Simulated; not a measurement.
# Cs4F4, r2SCAN: a self-consistent calculation at fixed positions

Program: an electronic-structure code (development build), plane waves with its own PAW datasets. The cell is strained, with displaced atoms. It was generated, and needn't be a real material.

## Input

Lengths are in Å, energies in eV and positions fractional. Keys for the starting density, mixing and convergence are left out.

```yaml
crystal:
  lattice:
    - [-2.805888, 2.950855, 5.927745]
    - [2.960566, -2.99633, 6.027822]
    - [2.874104, 2.964469, 0.027301]
  atoms:
    - { symbol: Cs, position: [0.002176, 0.991501, 0.988717] }
    - { symbol: Cs, position: [0.991285, 0.499671, 0.475049] }
    - { symbol: Cs, position: [0.533884, 0.983317, 0.498732] }
    - { symbol: Cs, position: [0.483469, 0.49383, 0.027325] }
    - { symbol: F, position: [0.25316, 0.25438, 0.9375] }
    - { symbol: F, position: [0.246254, 0.754722, 0.528151] }
    - { symbol: F, position: [0.714097, 0.273189, 0.485773] }
    - { symbol: F, position: [0.747126, 0.752414, 0.98748] }
kpoints:
  mp_grid: { grid: [3, 3, 4], shift: [0.5, 0.5, 0.0] }
magnetization:
  spin_polarized: false
scf:
  occupations: { method: fermi_dirac, width: 0.0792 }
  lower_state_search: "off"
hamiltonian:
  pseudopotentials: { kind: paw }
  xc: r2scan
basis:
  ecutwfc: 500
```

## Result

- Free energy: -25993.6322 eV per cell, -3249.2040 eV per atom (its zero depends on the PAW datasets)
- Energy extrapolated to zero smearing: -25993.6322 eV per cell
- Valence electrons: 64
- k-points at the start of the run: 19
- Spin: not polarised

Electrons near each atom are the smooth valence density's integral over a sphere (radii in Å: Cs 1.40, F 0.96). The spheres may overlap, only waves up to 11 Å⁻¹ are summed, and the values aren't ionic charges.

| Atom | Electrons |
|---|---|
| Cs 1 | 6.71 |
| Cs 2 | 6.71 |
| Cs 3 | 6.72 |
| Cs 4 | 6.73 |
| F 5 | 6.71 |
| F 6 | 6.71 |
| F 7 | 6.72 |
| F 8 | 6.72 |

Long-wave Fourier components of the smooth valence density, as the integral over the cell of the density times exp(-iG·r), in electrons:

| h k l | d, Å | Re | Im |
|---|---|---|---|
| 0 1 0 | 6.884 | -0.96 | 0.88 |
| 1 0 0 | 6.729 | -1.52 | 0.85 |
| 1 1 0 | 5.976 | -0.03 | 2.34 |
| 1 -1 0 | 4.139 | 0.68 | -1.11 |
| 0 0 1 | 4.127 | -0.40 | 2.20 |
| 1 2 0 | 3.624 | 0.22 | -0.10 |
| 1 0 1 | 3.571 | 4.46 | -0.57 |
| 0 1 -1 | 3.568 | 0.43 | -1.53 |
| 2 1 0 | 3.556 | -1.26 | -2.88 |
| 0 1 1 | 3.512 | 0.84 | 1.68 |
| 1 0 -1 | 3.467 | -2.38 | -1.41 |
| 0 2 0 | 3.442 | -8.49 | 4.07 |
| 1 1 1 | 3.418 | -8.32 | -1.70 |
| 1 1 -1 | 3.374 | -8.47 | 2.25 |

This state isn't known to be the ground state.
